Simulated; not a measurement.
# Fe2In4Se8, a composed functional: a self-consistent calculation at fixed positions

Program: an electronic-structure code (development build), plane waves with its own PAW datasets. The cell is a known structure type with other elements put in, at an estimated volume. It was generated, and needn't be a real material.

## Input

Lengths are in Å, energies in eV and positions fractional. Keys for the starting density, mixing and convergence are left out.

```yaml
crystal:
  lattice:
    - [0.0, 5.535444, 5.535444]
    - [5.535444, 0.0, 5.535444]
    - [5.535444, 5.535444, 0.0]
  atoms:
    - { symbol: Fe, position: [0.0, 0.0, 0.0] }
    - { symbol: Fe, position: [0.25, 0.25, 0.25] }
    - { symbol: In, position: [0.625, 0.625, 0.625] }
    - { symbol: In, position: [0.125, 0.625, 0.625] }
    - { symbol: In, position: [0.625, 0.625, 0.125] }
    - { symbol: In, position: [0.625, 0.125, 0.625] }
    - { symbol: Se, position: [0.384, 0.384, 0.384] }
    - { symbol: Se, position: [0.402, 0.866, 0.866] }
    - { symbol: Se, position: [0.384, 0.384, 0.848] }
    - { symbol: Se, position: [0.866, 0.402, 0.866] }
    - { symbol: Se, position: [0.848, 0.384, 0.384] }
    - { symbol: Se, position: [0.866, 0.866, 0.866] }
    - { symbol: Se, position: [0.384, 0.848, 0.384] }
    - { symbol: Se, position: [0.866, 0.866, 0.402] }
kpoints:
  mp_grid: { grid: [3, 3, 3], shift: [0.0, 0.0, 0.0] }
magnetization:
  spin_polarized: false
scf:
  occupations: { method: fermi_dirac }
  lower_state_search: "off"
hamiltonian:
  pseudopotentials: { kind: paw }
  xc: { exchange: b88, correlation: lyp }
basis:
  ecutwfc: 420
```

## Result

- Free energy: -75273.8088 eV per cell, -5376.7006 eV per atom (its zero depends on the PAW datasets)
- Energy extrapolated to zero smearing: -75273.5075 eV per cell
- Valence electrons: 212
- k-points at the start of the run: 4
- Spin: not polarised

Electrons near each atom are the smooth valence density's integral over a sphere (radii in Å: Fe 1.40, In 1.40, Se 1.40). The spheres may overlap, only waves up to 11 Å⁻¹ are summed, and the values aren't ionic charges.

| Atom | Electrons |
|---|---|
| Fe 1 | 15.21 |
| Fe 2 | 15.21 |
| In 3 | 11.56 |
| In 4 | 11.56 |
| In 5 | 11.56 |
| In 6 | 11.56 |
| Se 7 | 15.11 |
| Se 8 | 15.11 |
| Se 9 | 15.11 |
| Se 10 | 15.11 |
| Se 11 | 15.11 |
| Se 12 | 15.11 |
| Se 13 | 15.11 |
| Se 14 | 15.11 |

Long-wave Fourier components of the smooth valence density, as its integral over the cell times exp(-iG·r), in electrons:

| h k l | d, Å | Re | Im |
|---|---|---|---|
| 0 0 1 | 6.392 | -8.11 | 8.11 |
| 0 1 0 | 6.392 | -8.11 | 8.11 |
| 1 0 0 | 6.392 | -8.11 | 8.11 |
| 1 1 1 | 6.392 | -8.11 | -8.11 |
| 0 1 -1 | 3.914 | 27.0 | 0.00 |
| 1 0 -1 | 3.914 | 27.0 | 0.00 |
| 1 1 2 | 3.914 | 27.0 | 0.00 |
| 1 2 1 | 3.914 | 27.0 | 0.00 |
| 1 -1 0 | 3.914 | 27.0 | 0.00 |
| 2 1 1 | 3.914 | 27.0 | 0.00 |
| 0 1 2 | 3.338 | 21.8 | 21.8 |
| 0 2 1 | 3.338 | 21.8 | 21.8 |
| 1 0 2 | 3.338 | 21.8 | 21.8 |
| 1 1 -1 | 3.338 | 21.8 | -21.8 |

This state isn't known to be the ground state.
